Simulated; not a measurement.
# Sn3Ti2Cu, a composed functional: a self-consistent calculation at fixed positions

Program: an electronic-structure code (development build), plane waves with its own PAW datasets. The cell is a known structure type with other elements put in, at an estimated volume. It was generated, and needn't be a real material.

## Input

Lengths are in Å, energies in eV and positions fractional. Keys for the starting density, mixing and convergence are left out.

```yaml
crystal:
  lattice:
    - [3.810427, 0.0, 0.0]
    - [0.0, 3.810427, 0.0]
    - [0.0, 0.0, 8.394728]
  atoms:
    - { symbol: Sn, position: [0.0, 0.5, 0.3835] }
    - { symbol: Sn, position: [0.5, 0.0, 0.6165] }
    - { symbol: Ti, position: [0.0, 0.5, 0.7315] }
    - { symbol: Ti, position: [0.5, 0.0, 0.2685] }
    - { symbol: Sn, position: [0.5, 0.5, 0.0] }
    - { symbol: Cu, position: [0.0, 0.0, 0.0] }
kpoints:
  mp_grid: { grid: [5, 5, 2], shift: [0.0, 0.0, 0.5] }
magnetization:
  spin_polarized: false
scf:
  occupations: { method: fermi_dirac }
  lower_state_search: "off"
hamiltonian:
  pseudopotentials: { kind: paw }
  xc: { exchange: slater, correlation: pbe }
basis:
  ecutwfc: 420
```

## Result

- Free energy: -28847.1525 eV per cell, -4807.8587 eV per atom (its zero depends on the PAW datasets)
- Energy extrapolated to zero smearing: -28847.0196 eV per cell
- Valence electrons: 85
- k-points at the start of the run: 6
- Spin: not polarised

Electrons near each atom are the smooth valence density's integral over a sphere (radii in Å: Sn 1.40, Ti 1.40, Cu 1.40). The spheres may overlap, only waves up to 11 Å⁻¹ are summed, and the values aren't ionic charges.

| Atom | Electrons |
|---|---|
| Sn 1 | 12.34 |
| Sn 2 | 12.34 |
| Ti 3 | 10.75 |
| Ti 4 | 10.75 |
| Sn 5 | 12.37 |
| Cu 6 | 18.50 |

Long-wave Fourier components of the smooth valence density, as its integral over the cell times exp(-iG·r), in electrons:

| h k l | d, Å | Re | Im |
|---|---|---|---|
| 0 0 1 | 8.395 | 9.39 | 0.00 |
| 0 0 2 | 4.197 | 11.3 | 0.00 |
| 0 1 0 | 3.810 | 6.19 | 0.00 |
| 1 0 0 | 3.810 | 6.19 | 0.00 |
| 0 1 1 | 3.470 | 6.29 | -3.72 |
| 0 1 -1 | 3.470 | 6.29 | 3.72 |
| 1 0 1 | 3.470 | 6.29 | 3.72 |
| 1 0 -1 | 3.470 | 6.29 | -3.72 |
| 0 1 2 | 2.821 | 6.42 | -12.1 |
| 0 1 -2 | 2.821 | 6.42 | 12.1 |
| 1 0 2 | 2.821 | 6.42 | 12.1 |
| 1 0 -2 | 2.821 | 6.42 | -12.1 |
| 0 0 3 | 2.798 | 35.3 | 0.00 |
| 1 1 0 | 2.694 | -6.66 | 0.00 |

This state isn't known to be the ground state.
